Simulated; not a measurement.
# S8Ba4Cd4, a composed functional: a self-consistent calculation at fixed positions

Program: an electronic-structure code (development build), plane waves with its own PAW datasets. The cell is a slab in vacuum. It was generated, and needn't be a real material.

## Input

Lengths are in Å, energies in eV and positions fractional. Keys for the starting density, mixing and convergence are left out.

```yaml
crystal:
  lattice:
    - [7.246837, 0.0, 0.0]
    - [-0.003346, 4.151488, 0.0]
    - [0.0, 0.0, 29.45841742]
  atoms:
    - { symbol: S, position: [0.404025, 0.265319, 0.52931154] }
    - { symbol: S, position: [0.090605, 0.76296, 0.29492901] }
    - { symbol: S, position: [0.899268, 0.262767, 0.52105303] }
    - { symbol: S, position: [0.603506, 0.747857, 0.28854232] }
    - { symbol: Ba, position: [0.134965, 0.750452, 0.57567737] }
    - { symbol: Ba, position: [0.367018, 0.243808, 0.34024919] }
    - { symbol: Ba, position: [0.645538, 0.741838, 0.47272714] }
    - { symbol: Ba, position: [0.863399, 0.243296, 0.71145768] }
    - { symbol: S, position: [0.253297, 0.742394, 0.41957636] }
    - { symbol: S, position: [0.260026, 0.261276, 0.6547257] }
    - { symbol: S, position: [0.746064, 0.745198, 0.63123094] }
    - { symbol: S, position: [0.760288, 0.245579, 0.39622844] }
    - { symbol: Cd, position: [0.130087, 0.261967, 0.46036014] }
    - { symbol: Cd, position: [0.380383, 0.739735, 0.69207215] }
    - { symbol: Cd, position: [0.621691, 0.249497, 0.59531876] }
    - { symbol: Cd, position: [0.883357, 0.739092, 0.35397776] }
kpoints:
  mp_grid: { grid: [3, 4, 1], shift: [0.0, 0.5, 0.0] }
magnetization:
  spin_polarized: false
scf:
  occupations: { method: fermi_dirac }
  lower_state_search: "off"
hamiltonian:
  pseudopotentials: { kind: paw }
  xc: { exchange: { pbe: 0.55, slater: 0.45 }, correlation: pbe }
efield:
  axis: 3
  dipole_correction: true
basis:
  ecutwfc: 420
```

## Result

- Free energy: -63103.9005 eV per cell, -3943.9938 eV per atom (its zero depends on the PAW datasets)
- Energy extrapolated to zero smearing: -63103.7269 eV per cell
- Valence electrons: 168
- k-points at the start of the run: 6
- Spin: not polarised

Electrons near each atom are the smooth valence density's integral over a sphere (radii in Å: S 1.32, Ba 1.40, Cd 1.40). The spheres may overlap, only waves up to 11 Å⁻¹ are summed, and the values aren't ionic charges.

| Atom | Electrons |
|---|---|
| S 1 | 5.30 |
| S 2 | 5.14 |
| S 3 | 5.34 |
| S 4 | 4.97 |
| Ba 5 | 7.36 |
| Ba 6 | 7.36 |
| Ba 7 | 7.37 |
| Ba 8 | 7.30 |
| S 9 | 5.26 |
| S 10 | 5.30 |
| S 11 | 5.29 |
| S 12 | 5.26 |
| Cd 13 | 18.74 |
| Cd 14 | 18.71 |
| Cd 15 | 18.74 |
| Cd 16 | 18.81 |

Long-wave Fourier components of the smooth valence density, as its integral over the cell times exp(-iG·r), in electrons:

| h k l | d, Å | Re | Im |
|---|---|---|---|
| 0 0 1 | 29.458 | -113 | 6.30 |
| 0 0 2 | 14.729 | 9.71 | -1.92 |
| 0 0 3 | 9.819 | 40.1 | -6.75 |
| 0 0 4 | 7.365 | -16.5 | 6.55 |
| 1 0 0 | 7.247 | -0.52 | -0.14 |
| 1 0 1 | 7.037 | 2.78 | -22.5 |
| 1 0 -1 | 7.037 | -9.01 | 22.5 |
| 1 0 2 | 6.502 | 7.86 | 27.4 |
| 1 0 -2 | 6.502 | 10.5 | -30.0 |
| 0 0 5 | 5.892 | -17.0 | 1.26 |
| 1 0 3 | 5.831 | -22.4 | -9.04 |
| 1 0 -3 | 5.831 | 3.33 | 23.9 |
| 1 0 4 | 5.165 | 27.6 | -17.7 |
| 1 0 -4 | 5.165 | -20.3 | -17.0 |

This state isn't known to be the ground state.
